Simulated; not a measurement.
# Sn2Au2, r2SCAN: a self-consistent calculation at fixed positions

Program: an electronic-structure code (development build), plane waves with its own PAW datasets. The cell is a known structure type with other elements put in, at an estimated volume. It was generated, and needn't be a real material.

## Input

Lengths are in Å, energies in eV and positions fractional. Keys for the starting density, mixing and convergence are left out.

```yaml
crystal:
  lattice:
    - [4.150048, 0.0, 0.0]
    - [2.075024, -5.57417, 0.0]
    - [0.0, 0.0, -4.289839]
  atoms:
    - { symbol: Sn, position: [0.398, 0.204, 0.75] }
    - { symbol: Sn, position: [0.602, 0.796, 0.25] }
    - { symbol: Au, position: [0.145, 0.71, 0.75] }
    - { symbol: Au, position: [0.855, 0.29, 0.25] }
kpoints:
  mp_grid: { grid: [5, 3, 4], shift: [0.0, 0.5, 0.0] }
magnetization:
  spin_polarized: false
scf:
  occupations: { method: gaussian, width: 0.0218 }
  lower_state_search: "off"
hamiltonian:
  pseudopotentials: { kind: paw }
  xc: r2scan
basis:
  ecutwfc: 500
```

## Result

- Free energy: -38403.8811 eV per cell, -9600.9703 eV per atom (its zero depends on the PAW datasets)
- Energy extrapolated to zero smearing: -38403.8808 eV per cell
- Valence electrons: 66
- k-points at the start of the run: 24
- Spin: not polarised

Electrons near each atom are the smooth valence density's integral over a sphere (radii in Å: Sn 1.40, Au 1.40). The spheres may overlap, only waves up to 11 Å⁻¹ are summed, and the values aren't ionic charges.

| Atom | Electrons |
|---|---|
| Sn 1 | 12.10 |
| Sn 2 | 12.10 |
| Au 3 | 17.78 |
| Au 4 | 17.78 |

Long-wave Fourier components of the smooth valence density, as its integral over the cell times exp(-iG·r), in electrons:

| h k l | d, Å | Re | Im |
|---|---|---|---|
| 0 1 0 | 5.574 | -1.57 | 0.00 |
| 1 0 0 | 3.889 | 1.61 | 0.00 |
| 1 1 0 | 3.889 | 1.61 | 0.00 |
| 0 1 1 | 3.400 | -7.99 | 0.00 |
| 0 1 -1 | 3.400 | 7.99 | 0.00 |
| 1 0 1 | 2.881 | 27.2 | 0.00 |
| 1 0 -1 | 2.881 | -27.2 | 0.00 |
| 1 1 1 | 2.881 | -27.2 | 0.00 |
| 1 1 -1 | 2.881 | 27.2 | 0.00 |
| 0 2 0 | 2.787 | -31.8 | 0.00 |
| 1 2 0 | 2.768 | -14.8 | 0.00 |
| 1 -1 0 | 2.768 | -14.8 | 0.00 |
| 0 2 1 | 2.337 | 15.5 | 0.00 |
| 0 2 -1 | 2.337 | -15.5 | 0.00 |

This state isn't known to be the ground state.
